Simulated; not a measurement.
# F8Ba2Cu2, PBE: a self-consistent calculation at fixed positions

Program: an electronic-structure code (development build), plane waves with its own PAW datasets. The cell is strained, with displaced atoms. It was generated, and needn't be a real material.

## Input

Lengths are in Å, energies in eV and positions fractional. Keys for the starting density, mixing and convergence are left out.

```yaml
crystal:
  lattice:
    - [4.247695, 0.10336, 0.000875]
    - [1.962527, -6.91275, 0.010348]
    - [-0.001085, 0.007875, -5.269832]
  atoms:
    - { symbol: F, position: [0.911393, 0.144202, 0.971855] }
    - { symbol: F, position: [0.083942, 0.848443, 0.481715] }
    - { symbol: F, position: [0.480241, 0.042772, 0.662667] }
    - { symbol: F, position: [0.449035, 0.981198, 0.1612] }
    - { symbol: F, position: [0.304329, 0.385047, 0.738595] }
    - { symbol: F, position: [0.683153, 0.598396, 0.264791] }
    - { symbol: F, position: [0.33501, 0.336165, 0.264862] }
    - { symbol: F, position: [0.723081, 0.631802, 0.745232] }
    - { symbol: Ba, position: [0.126676, 0.721251, 0.000293] }
    - { symbol: Ba, position: [0.856252, 0.279593, 0.48913] }
    - { symbol: Cu, position: [0.408442, 0.186861, 0.959415], spin: 1.0 }
    - { symbol: Cu, position: [0.613753, 0.809803, 0.451009], spin: 1.0 }
kpoints:
  mp_grid: { grid: [5, 3, 4], shift: [0.5, 0.0, 0.0] }
magnetization:
  spin_polarized: true
scf:
  occupations: { method: gaussian, width: 0.1151 }
hamiltonian:
  pseudopotentials: { kind: paw }
  xc: pbe
basis:
  ecutwfc: 420
```

## Result

- Free energy: -31624.8206 eV per cell, -2635.4017 eV per atom (its zero depends on the PAW datasets)
- Energy extrapolated to zero smearing: -31624.8091 eV per cell
- Valence electrons: 114
- k-points at the start of the run: 31
- Spin: collinear
- Total spin moment of the cell: about -0.2 μB

Electrons near each atom are the smooth valence density's integral over a sphere (radii in Å: F 0.96, Ba 1.40, Cu 1.40). The spheres may overlap, only waves up to 11 Å⁻¹ are summed, and the values aren't ionic charges. The spin moments are the program's own, from other spheres that don't overlap.

| Atom | Electrons | Spin moment, μB |
|---|---|---|
| F 1 | 6.72 | -0.02 |
| F 2 | 6.71 | 0.01 |
| F 3 | 6.75 | -0.01 |
| F 4 | 6.78 | -0.03 |
| F 5 | 6.77 | -0.06 |
| F 6 | 6.79 | 0.05 |
| F 7 | 6.75 | -0.05 |
| F 8 | 6.74 | 0.04 |
| Ba 9 | 7.40 | 0.00 |
| Ba 10 | 7.43 | 0.00 |
| Cu 11 | 19.77 | -0.64 |
| Cu 12 | 19.28 | 0.51 |

Long-wave Fourier components of the smooth valence density, as the integral over the cell of the density times exp(-iG·r), in electrons:

| h k l | d, Å | Re | Im |
|---|---|---|---|
| 0 1 0 | 6.958 | 13.2 | -2.05 |
| 0 0 1 | 5.270 | -1.70 | -0.84 |
| 0 1 -1 | 4.207 | -7.25 | -25.6 |
| 0 1 1 | 4.195 | 11.2 | -26.9 |
| 1 0 0 | 4.114 | -28.6 | 0.26 |
| 1 1 0 | 4.007 | -31.2 | 0.84 |
| 0 2 0 | 3.479 | -23.4 | -2.59 |
| 1 0 1 | 3.244 | 2.99 | -15.1 |
| 1 0 -1 | 3.243 | -3.84 | -20.1 |
| 1 -1 0 | 3.208 | 11.6 | -7.42 |
| 1 1 -1 | 3.192 | 9.12 | 15.6 |
| 1 1 1 | 3.188 | -6.46 | 13.3 |
| 1 2 0 | 3.060 | 11.3 | 0.39 |
| 0 2 -1 | 2.907 | -9.13 | -31.1 |

This state isn't known to be the ground state.
